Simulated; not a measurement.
# Hg3TlK2LiAlF6, r2SCAN: a self-consistent calculation at fixed positions

Program: an electronic-structure code (development build), plane waves with its own PAW datasets. The cell is a stack of two films. It was generated, and needn't be a real material.

## Input

Lengths are in Å, energies in eV and positions fractional. Keys for the starting density, mixing and convergence are left out.

```yaml
crystal:
  lattice:
    - [6.173374, -0.064866, 0.046702]
    - [-3.142862, 5.222095, -0.134178]
    - [0.059447, -0.162894, 7.995197]
  atoms:
    - { symbol: Hg, position: [0.522713, 0.998548, 0.207339] }
    - { symbol: Hg, position: [0.511588, 0.496083, 0.203264] }
    - { symbol: Hg, position: [0.022558, 0.006033, 0.201402] }
    - { symbol: Tl, position: [0.013209, 0.505741, 0.200992] }
    - { symbol: K, position: [0.002251, 0.135452, 0.802721] }
    - { symbol: K, position: [0.333897, 0.807685, 0.537327] }
    - { symbol: Li, position: [0.335862, 0.810462, 0.923634] }
    - { symbol: Al, position: [0.645056, 0.462182, 0.662005] }
    - { symbol: F, position: [0.806543, 0.779618, 0.555196] }
    - { symbol: F, position: [0.506052, 0.622361, 0.785258] }
    - { symbol: F, position: [0.50817, 0.157204, 0.78587] }
    - { symbol: F, position: [0.827253, 0.334137, 0.56198] }
    - { symbol: F, position: [0.967868, 0.634541, 0.788174] }
    - { symbol: F, position: [0.353352, 0.305747, 0.556582] }
kpoints:
  mp_grid: { grid: [4, 4, 3], shift: [0.5, 0.0, 0.0] }
magnetization:
  spin_polarized: false
scf:
  occupations: { method: cold, width: 0.0331 }
  lower_state_search: "off"
hamiltonian:
  pseudopotentials: { kind: paw }
  xc: r2scan
basis:
  ecutwfc: 500
```

## Result

- Free energy: -61644.0638 eV per cell, -4403.1474 eV per atom (its zero depends on the PAW datasets)
- Energy extrapolated to zero smearing: -61644.0636 eV per cell
- Valence electrons: 139
- k-points at the start of the run: 24
- Spin: not polarised

Electrons near each atom are the smooth valence density's integral over a sphere (radii in Å: Hg 1.40, Tl 1.40, K 1.40, Li 1.40, Al 1.40, F 0.96). The spheres may overlap, only waves up to 11 Å⁻¹ are summed, and the values aren't ionic charges.

| Atom | Electrons |
|---|---|
| Hg 1 | 18.68 |
| Hg 2 | 18.59 |
| Hg 3 | 18.59 |
| Tl 4 | 11.32 |
| K 5 | 7.82 |
| K 6 | 7.86 |
| Li 7 | 2.69 |
| Al 8 | 3.99 |
| F 9 | 6.75 |
| F 10 | 6.77 |
| F 11 | 6.76 |
| F 12 | 6.76 |
| F 13 | 6.74 |
| F 14 | 6.79 |

Long-wave Fourier components of the smooth valence density, as its integral over the cell times exp(-iG·r), in electrons:

| h k l | d, Å | Re | Im |
|---|---|---|---|
| 0 0 1 | 7.989 | 0.79 | -24.6 |
| 1 -1 0 | 5.353 | 6.76 | -4.92 |
| 1 0 0 | 5.256 | -10.6 | 2.09 |
| 0 1 0 | 5.186 | 3.40 | 1.18 |
| 1 -1 1 | 4.518 | 4.58 | -1.58 |
| 0 1 -1 | 4.434 | 4.29 | 8.90 |
| 1 0 -1 | 4.409 | 3.28 | -7.25 |
| 1 -1 -1 | 4.379 | -1.35 | 6.96 |
| 1 0 1 | 4.373 | -1.43 | 2.66 |
| 0 1 1 | 4.269 | 4.91 | -8.85 |
| 0 0 2 | 3.995 | -46.7 | -32.5 |
| 1 -1 2 | 3.255 | -9.11 | -4.03 |
| 0 1 -2 | 3.230 | -2.06 | 2.60 |
| 1 0 -2 | 3.194 | 1.71 | -5.53 |

This state isn't known to be the ground state.
